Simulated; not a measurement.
# AuF5Cu, HSE06: a self-consistent calculation at fixed positions

Program: an electronic-structure code (development build), plane waves with its own PAW datasets. The cell is strained, with displaced atoms. It was generated, and needn't be a real material.

## Input

Lengths are in Å, energies in eV and positions fractional. Keys for the starting density, mixing and convergence are left out.

```yaml
crystal:
  lattice:
    - [5.565868, -0.005192, 0.02574]
    - [0.027654, 5.007959, 0.009585]
    - [-0.550979, -1.116645, 3.495018]
  atoms:
    - { symbol: Au, position: [0.991842, 0.00309, 0.034592] }
    - { symbol: F, position: [0.142506, 0.293301, 0.80982] }
    - { symbol: F, position: [0.839393, 0.729746, 0.213145] }
    - { symbol: F, position: [0.516011, 0.511838, 0.52049] }
    - { symbol: F, position: [0.687254, 0.142635, 0.891894] }
    - { symbol: F, position: [0.29882, 0.856386, 0.150156] }
    - { symbol: Cu, position: [0.477086, 0.51224, 0.001009] }
kpoints:
  mp_grid: { grid: [2, 3, 4], shift: [0, 0, 0] }
magnetization:
  spin_polarized: false
scf:
  occupations: { method: fermi_dirac }
hamiltonian:
  pseudopotentials: { kind: paw }
  xc: hse06
basis:
  ecutwfc: 420
```

## Result

The hybrid ran on the mesh above. Its free energy and density were then corrected to a 3×4×5 mesh, by adding the change that a PBE run showed between the two meshes.

- Free energy: -23811.0041 eV per cell, -3401.5720 eV per atom (its zero depends on the PAW datasets)
- Valence electrons: 73
- k-points at the start of the run: 14
- Spin: not polarised

Electrons near each atom are the smooth valence density's integral over a sphere (radii in Å: Au 1.40, F 0.96, Cu 1.40). The spheres may overlap, only waves up to 11 Å⁻¹ are summed, and the values aren't ionic charges.

| Atom | Electrons |
|---|---|
| Au 1 | 18.13 |
| F 2 | 6.68 |
| F 3 | 6.71 |
| F 4 | 6.74 |
| F 5 | 6.75 |
| F 6 | 6.78 |
| Cu 7 | 18.83 |

Long-wave Fourier components of the smooth valence density, as its integral over the cell times exp(-iG·r), in electrons:

| h k l | d, Å | Re | Im |
|---|---|---|---|
| 1 0 0 | 5.503 | -4.46 | -0.73 |
| 0 1 0 | 4.773 | -2.40 | 1.64 |
| 1 -1 0 | 3.681 | 31.1 | 4.79 |
| 1 1 0 | 3.535 | 29.4 | 0.86 |
| 0 0 1 | 3.500 | 33.4 | -3.38 |
| 0 1 -1 | 3.346 | -9.96 | 3.64 |
| 1 0 -1 | 3.176 | 0.87 | 1.11 |
| 1 1 -1 | 3.016 | 23.4 | 5.69 |
| 1 0 1 | 2.772 | 2.23 | -4.18 |
| 2 0 0 | 2.752 | 17.8 | 2.92 |
| 1 -1 1 | 2.724 | 4.68 | 2.76 |
| 0 1 1 | 2.486 | 18.7 | -4.55 |
| 2 -1 0 | 2.427 | 2.05 | -1.15 |
| 0 2 0 | 2.387 | 15.8 | -1.77 |

This state isn't known to be the ground state.
